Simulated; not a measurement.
# K2NaFeF6, revPBE +U: a self-consistent calculation at fixed positions

Program: an electronic-structure code (development build), plane waves with its own PAW datasets. The cell is a known structure type with other elements put in, at an estimated volume. It was generated, and needn't be a real material.

## Input

Lengths are in Å, energies in eV and positions fractional. Keys for the starting density, mixing and convergence are left out.

```yaml
crystal:
  lattice:
    - [0.0, 4.044185, 4.044185]
    - [4.044185, 0.0, 4.044185]
    - [4.044185, 4.044185, 0.0]
  atoms:
    - { symbol: K, position: [0.25, 0.25, 0.25] }
    - { symbol: K, position: [0.75, 0.75, 0.75] }
    - { symbol: Na, position: [0.5, 0.5, 0.5] }
    - { symbol: Fe, position: [0.0, 0.0, 0.0], spin: 4.0 }
    - { symbol: F, position: [0.7775, 0.2225, 0.2225] }
    - { symbol: F, position: [0.2225, 0.7775, 0.2225] }
    - { symbol: F, position: [0.2225, 0.7775, 0.7775] }
    - { symbol: F, position: [0.7775, 0.2225, 0.7775] }
    - { symbol: F, position: [0.2225, 0.2225, 0.7775] }
    - { symbol: F, position: [0.7775, 0.7775, 0.2225] }
kpoints:
  mp_grid: { grid: [4, 4, 4], shift: [0.0, 0.0, 0.0] }
magnetization:
  spin_polarized: true
scf:
  occupations: { method: fermi_dirac, width: 0.0447 }
hamiltonian:
  pseudopotentials: { kind: paw }
  xc: revpbe
  hubbard:
    sites: [{ species: Fe, l: d, u_eff: 3.39 }]
    projectors: all-electron-ortho-atomic
basis:
  ecutwfc: 420
```

## Result

- Free energy: -13919.5968 eV per cell, -1391.9597 eV per atom (its zero depends on the PAW datasets)
- Energy extrapolated to zero smearing: -13919.5968 eV per cell
- Valence electrons: 85
- k-points at the start of the run: 8
- Spin: collinear
- Total spin moment of the cell: about 5.0 μB

Electrons near each atom are the smooth valence density's integral over a sphere (radii in Å: K 1.40, Na 1.40, Fe 1.40, F 0.96). The spheres may overlap, only waves up to 11 Å⁻¹ are summed, and the values aren't ionic charges. The spin moments are the program's own, from other spheres that don't overlap.

| Atom | Electrons | Spin moment, μB |
|---|---|---|
| K 1 | 7.84 | 0.00 |
| K 2 | 7.84 | 0.00 |
| Na 3 | 8.53 | 0.01 |
| Fe 4 | 17.82 | 3.86 |
| F 5 | 6.81 | 0.10 |
| F 6 | 6.81 | 0.10 |
| F 7 | 6.81 | 0.10 |
| F 8 | 6.81 | 0.10 |
| F 9 | 6.81 | 0.10 |
| F 10 | 6.81 | 0.10 |

Eigenvalues of the Hubbard occupation matrices (spin up; spin down):

- Fe 4 3d: 0.99 0.99 1.00 1.00 1.00; 0.10 0.10 0.10 0.23 0.23

Long-wave Fourier components of the smooth valence density, as its integral over the cell times exp(-iG·r), in electrons:

| h k l | d, Å | Re | Im |
|---|---|---|---|
| 0 0 1 | 4.670 | 12.3 | 0.00 |
| 0 1 0 | 4.670 | 12.3 | 0.00 |
| 1 0 0 | 4.670 | 12.3 | 0.00 |
| 1 1 1 | 4.670 | 12.3 | 0.00 |
| 0 1 1 | 4.044 | 20.7 | 0.00 |
| 1 0 1 | 4.044 | 20.7 | 0.00 |
| 1 1 0 | 4.044 | 20.7 | 0.00 |
| 0 1 -1 | 2.860 | 17.5 | 0.00 |
| 1 0 -1 | 2.860 | 17.5 | 0.00 |
| 1 1 2 | 2.860 | 17.5 | 0.00 |
| 1 2 1 | 2.860 | 17.5 | 0.00 |
| 1 -1 0 | 2.860 | 17.5 | 0.00 |
| 2 1 1 | 2.860 | 17.5 | 0.00 |
| 0 1 2 | 2.439 | 2.27 | 0.00 |

This state isn't known to be the ground state.
